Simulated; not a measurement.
# AsNi, r2SCAN: a self-consistent calculation at fixed positions

Program: an electronic-structure code (development build), plane waves with its own PAW datasets. The system is an isolated atom, molecule or cluster in a periodic box.

## Input

Lengths are in Å, energies in eV and positions fractional. Keys for the starting density, mixing and convergence are left out.

```yaml
crystal:
  lattice:
    - [13.54269, 0.0, 0.0]
    - [0.0, 12.971636, 0.0]
    - [0.0, 0.0, 10.690628]
  atoms:
    - { symbol: As, position: [0.865809, 0.827859, 0.306051] }
    - { symbol: Ni, position: [0.742201, 0.628548, 0.393847] }
kpoints:
  mp_grid: { grid: [1, 1, 1], shift: [0.0, 0.0, 0.0] }
magnetization:
  spin_polarized: false
scf:
  occupations: { method: fermi_dirac, width: 0.0148 }
  lower_state_search: "off"
hamiltonian:
  pseudopotentials: { kind: paw }
  xc: r2scan
basis:
  ecutwfc: 500
```

## Result

- Free energy: -10700.9771 eV per cell, -5350.4885 eV per atom (its zero depends on the PAW datasets)
- Energy extrapolated to zero smearing: -10700.9604 eV per cell
- Valence electrons: 33
- k-points at the start of the run: 1
- Spin: not polarised

Electrons near each atom are the smooth valence density's integral over a sphere (radii in Å: As 1.40, Ni 1.38). The spheres may overlap, only waves up to 11 Å⁻¹ are summed, and the values aren't ionic charges.

| Atom | Electrons |
|---|---|
| As 1 | 13.45 |
| Ni 2 | 16.80 |

Long-wave Fourier components of the smooth valence density, as its integral over the cell times exp(-iG·r), in electrons:

| h k l | d, Å | Re | Im |
|---|---|---|---|
| 1 0 0 | 13.543 | 8.97 | 28.6 |
| 0 1 0 | 12.972 | -5.21 | 25.7 |
| 0 0 1 | 10.691 | -18.7 | -24.4 |
| 1 1 0 | 9.368 | -17.0 | 0.94 |
| 1 -1 0 | 9.368 | 27.0 | -14.7 |
| 1 0 1 | 8.391 | 17.9 | -25.4 |
| 1 0 -1 | 8.391 | -23.2 | -8.77 |
| 0 1 1 | 8.250 | 26.3 | -12.9 |
| 0 1 -1 | 8.250 | -12.4 | -15.2 |
| 1 1 1 | 7.045 | 15.4 | 16.8 |
| 1 1 -1 | 7.045 | 6.33 | -6.70 |
| 1 -1 1 | 7.045 | -24.5 | -10.7 |
| 1 -1 -1 | 7.045 | -4.73 | 30.2 |
| 2 0 0 | 6.771 | -18.3 | 12.0 |

This state isn't known to be the ground state.
